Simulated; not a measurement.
# Te2Ni6O12, PBE +U: a self-consistent calculation at fixed positions

Program: an electronic-structure code (development build), plane waves with its own PAW datasets. The cell matches entry 2211031 of the Crystallography Open Database, at 0.980 times its volume per atom.

## Input

Lengths are in Å, energies in eV and positions fractional. Keys for the starting density, mixing and convergence are left out.

```yaml
crystal:
  lattice:
    - [0.0, 2.92968589, 9.11634414]
    - [-2.53719042, -1.46485288, 9.11634414]
    - [2.53719042, -1.46485288, 9.11634414]
  atoms:
    - { symbol: Te, position: [0.354285, 0.354285, 0.354185] }
    - { symbol: Te, position: [0.854285, 0.854285, 0.854185] }
    - { symbol: Ni, position: [0.253325, 0.253325, 0.253225] }
    - { symbol: Ni, position: [0.753325, 0.753325, 0.753225] }
    - { symbol: Ni, position: [0.1072, 0.1072, 0.1072] }
    - { symbol: Ni, position: [0.6072, 0.6072, 0.6072] }
    - { symbol: Ni, position: [0.00631, 0.00631, 0.00641] }
    - { symbol: Ni, position: [0.50631, 0.50631, 0.50641] }
    - { symbol: O, position: [0.31215, 0.01245, 0.60215] }
    - { symbol: O, position: [0.81215, 0.51245, 0.10215] }
    - { symbol: O, position: [0.10215, 0.81215, 0.51245] }
    - { symbol: O, position: [0.60215, 0.31215, 0.01245] }
    - { symbol: O, position: [0.01245, 0.60215, 0.31215] }
    - { symbol: O, position: [0.51245, 0.10215, 0.81215] }
    - { symbol: O, position: [0.35735, 0.72965, 0.08095] }
    - { symbol: O, position: [0.85735, 0.22965, 0.58095] }
    - { symbol: O, position: [0.08095, 0.35735, 0.72965] }
    - { symbol: O, position: [0.58095, 0.85735, 0.22965] }
    - { symbol: O, position: [0.22965, 0.58095, 0.85735] }
    - { symbol: O, position: [0.72965, 0.08095, 0.35735] }
kpoints:
  mp_grid: { grid: [4, 4, 4], shift: [0.5, 0.5, 0.5] }
magnetization:
  spin_polarized: true
scf:
  occupations: { method: fermi_dirac, width: 0.0155 }
hamiltonian:
  pseudopotentials: { kind: paw }
  xc: pbe
  hubbard:
    projectors: all-electron-ortho-atomic
    sites: [{ species: Ni, l: d, u_eff: 3.0 }]
basis:
  ecutwfc: 420
```

## Result

- Free energy: -55789.2072 eV per cell, -2789.4604 eV per atom (its zero depends on the PAW datasets)
- Energy extrapolated to zero smearing: -55789.2072 eV per cell
- Valence electrons: 212
- k-points at the start of the run: 32
- Spin: collinear

Electrons near each atom are the smooth valence density's integral over a sphere (radii in Å: Te 1.40, Ni 1.38, O 0.95). The spheres may overlap, only waves up to 11 Å⁻¹ are summed, and the values aren't ionic charges. The spin moments are the program's own, from other spheres that don't overlap.

| Atom | Electrons | Spin moment, μB |
|---|---|---|
| Te 1 | 15.37 | 0.01 |
| Te 2 | 15.37 | 0.01 |
| Ni 3 | 17.69 | 1.60 |
| Ni 4 | 17.69 | 1.60 |
| Ni 5 | 17.55 | 1.62 |
| Ni 6 | 17.55 | 1.62 |
| Ni 7 | 17.86 | -1.57 |
| Ni 8 | 17.86 | -1.57 |
| O 9 | 5.78 | 0.06 |
| O 10 | 5.78 | 0.06 |
| O 11 | 5.78 | 0.06 |
| O 12 | 5.78 | 0.06 |
| O 13 | 5.78 | 0.06 |
| O 14 | 5.78 | 0.06 |
| O 15 | 5.79 | 0.03 |
| O 16 | 5.79 | 0.03 |
| O 17 | 5.79 | 0.03 |
| O 18 | 5.79 | 0.03 |
| O 19 | 5.78 | 0.03 |
| O 20 | 5.78 | 0.03 |

Long-wave Fourier components of the smooth valence density, as its integral over the cell times exp(-iG·r), in electrons:

| h k l | d, Å | Re | Im |
|---|---|---|---|
| 2 2 2 | 4.558 | -0.05 | 1.98 |
| 1 0 1 | 4.184 | 0.30 | -5.45 |
| 1 1 0 | 4.184 | 0.31 | -5.41 |
| 0 1 1 | 4.184 | 0.30 | -5.45 |
| 1 1 2 | 3.697 | 11.6 | -37.1 |
| 1 2 1 | 3.697 | 11.6 | -37.0 |
| 2 1 1 | 3.697 | 11.6 | -37.0 |
| 2 3 3 | 2.698 | 69.1 | 18.9 |
| 3 2 3 | 2.698 | 69.1 | 18.9 |
| 3 3 2 | 2.698 | 69.1 | 18.9 |
| 0 1 -1 | 2.537 | 67.3 | 0.51 |
| 1 0 -1 | 2.537 | 67.3 | -0.53 |
| 1 -1 0 | 2.537 | 67.3 | 0.52 |
| 3 3 4 | 2.322 | 7.61 | -10.6 |

This state isn't known to be the ground state.
